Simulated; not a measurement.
# O2F4Cu4, r2SCAN: a self-consistent calculation at fixed positions

Program: an electronic-structure code (development build), plane waves with its own PAW datasets. The cell is a known structure type with other elements put in, then strained and with its atoms displaced. It was generated, and needn't be a real material.

## Input

Lengths are in Å, energies in eV and positions fractional. Keys for the starting density, mixing and convergence are left out.

```yaml
crystal:
  lattice:
    - [3.948888, 3.506051, 0.047589]
    - [3.945649, -3.502322, -0.011058]
    - [0.572502, -0.036217, -4.357365]
  atoms:
    - { symbol: O, position: [0.392977, 0.380642, 0.693077] }
    - { symbol: O, position: [0.638475, 0.639097, 0.274991] }
    - { symbol: F, position: [0.889736, 0.477816, 0.794863] }
    - { symbol: F, position: [0.467666, 0.144197, 0.195326] }
    - { symbol: F, position: [0.181858, 0.457414, 0.212184] }
    - { symbol: F, position: [0.449106, 0.850754, 0.746424] }
    - { symbol: Cu, position: [0.264734, 0.761835, 0.496993] }
    - { symbol: Cu, position: [0.739503, 0.303221, 0.514704] }
    - { symbol: Cu, position: [0.193711, 0.217507, 0.97481] }
    - { symbol: Cu, position: [0.782638, 0.835138, 0.001241] }
kpoints:
  mp_grid: { grid: [4, 4, 4], shift: [0.0, 0.0, 0.0] }
magnetization:
  spin_polarized: false
scf:
  occupations: { method: fermi_dirac }
  lower_state_search: "off"
hamiltonian:
  pseudopotentials: { kind: paw }
  xc: r2scan
basis:
  ecutwfc: 500
```

## Result

- Free energy: -30888.2986 eV per cell, -3088.8299 eV per atom (its zero depends on the PAW datasets)
- Energy extrapolated to zero smearing: -30888.1514 eV per cell
- Valence electrons: 116
- k-points at the start of the run: 36
- Spin: not polarised

Electrons near each atom are the smooth valence density's integral over a sphere (radii in Å: O 0.95, F 0.96, Cu 1.40). The spheres may overlap, only waves up to 11 Å⁻¹ are summed, and the values aren't ionic charges.

| Atom | Electrons |
|---|---|
| O 1 | 5.57 |
| O 2 | 5.63 |
| F 3 | 6.72 |
| F 4 | 6.72 |
| F 5 | 6.77 |
| F 6 | 6.82 |
| Cu 7 | 18.98 |
| Cu 8 | 18.59 |
| Cu 9 | 19.80 |
| Cu 10 | 18.78 |

Long-wave Fourier components of the smooth valence density, as its integral over the cell times exp(-iG·r), in electrons:

| h k l | d, Å | Re | Im |
|---|---|---|---|
| 1 0 0 | 5.230 | -6.17 | -3.58 |
| 0 1 0 | 5.214 | -4.73 | -3.09 |
| 0 0 1 | 4.359 | 2.40 | 3.62 |
| 1 1 0 | 3.916 | -8.92 | -6.18 |
| 0 1 1 | 3.515 | 15.7 | -4.45 |
| 1 -1 0 | 3.504 | -3.46 | 2.00 |
| 1 0 1 | 3.473 | 11.7 | 2.87 |
| 1 0 -1 | 3.237 | 13.0 | -1.23 |
| 0 1 -1 | 3.197 | 13.1 | -3.66 |
| 1 1 1 | 3.114 | -45.0 | 11.7 |
| 1 -1 -1 | 2.754 | 48.2 | 15.3 |
| 1 1 -1 | 2.747 | -61.1 | 5.81 |
| 1 -1 1 | 2.709 | 49.4 | 5.91 |
| 2 0 0 | 2.615 | -42.9 | 3.45 |

This state isn't known to be the ground state.
